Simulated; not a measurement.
# Mg2Rb2Tl2, PBE: a self-consistent calculation at fixed positions

Program: an electronic-structure code (development build), plane waves with its own PAW datasets. The cell is a known structure type with other elements put in, then strained and with its atoms displaced. It was generated, and needn't be a real material.

## Input

Lengths are in Å, energies in eV and positions fractional. Keys for the starting density, mixing and convergence are left out.

```yaml
crystal:
  lattice:
    - [5.245804, 0.001141, 0.028156]
    - [0.001141, 5.205468, -0.025259]
    - [0.04623, -0.041474, 8.33658]
  atoms:
    - { symbol: Mg, position: [0.022404, 0.013194, 0.984514] }
    - { symbol: Mg, position: [0.512216, 0.52401, 0.975805] }
    - { symbol: Rb, position: [0.526878, 0.06246, 0.617838] }
    - { symbol: Rb, position: [0.01211, 0.508724, 0.392534] }
    - { symbol: Tl, position: [0.502763, 0.996473, 0.227501] }
    - { symbol: Tl, position: [0.004241, 0.468837, 0.762072] }
kpoints:
  mp_grid: { grid: [4, 4, 2], shift: [0.5, 0.5, 0.0] }
magnetization:
  spin_polarized: false
scf:
  occupations: { method: gaussian, width: 0.1967 }
  lower_state_search: "off"
hamiltonian:
  pseudopotentials: { kind: paw }
  xc: pbe
basis:
  ecutwfc: 420
```

## Result

- Free energy: -33269.9639 eV per cell, -5544.9940 eV per atom (its zero depends on the PAW datasets)
- Energy extrapolated to zero smearing: -33269.9179 eV per cell
- Valence electrons: 64
- k-points at the start of the run: 16
- Spin: not polarised

Electrons near each atom are the smooth valence density's integral over a sphere (radii in Å: Mg 1.40, Rb 1.40, Tl 1.40). The spheres may overlap, only waves up to 11 Å⁻¹ are summed, and the values aren't ionic charges.

| Atom | Electrons |
|---|---|
| Mg 1 | 8.73 |
| Mg 2 | 8.72 |
| Rb 3 | 7.48 |
| Rb 4 | 7.48 |
| Tl 5 | 11.26 |
| Tl 6 | 11.32 |

Long-wave Fourier components of the smooth valence density, as its integral over the cell times exp(-iG·r), in electrons:

| h k l | d, Å | Re | Im |
|---|---|---|---|
| 0 0 1 | 8.336 | 9.27 | 2.84 |
| 1 0 0 | 5.246 | 0.02 | -0.04 |
| 0 1 0 | 5.205 | -0.24 | -3.37 |
| 1 0 1 | 4.462 | -1.45 | 9.86 |
| 0 1 -1 | 4.435 | -2.37 | 13.5 |
| 1 0 -1 | 4.418 | -0.38 | -11.6 |
| 0 1 1 | 4.396 | 4.98 | -9.76 |
| 0 0 2 | 4.168 | -0.74 | 2.66 |
| 1 1 0 | 3.696 | -11.2 | -1.44 |
| 1 -1 0 | 3.694 | -11.5 | 1.26 |
| 1 -1 1 | 3.396 | 19.5 | 2.83 |
| 1 1 1 | 3.380 | 19.7 | -3.67 |
| 1 1 -1 | 3.378 | 19.0 | -7.86 |
| 1 -1 -1 | 3.359 | 20.8 | -0.84 |

This state isn't known to be the ground state.
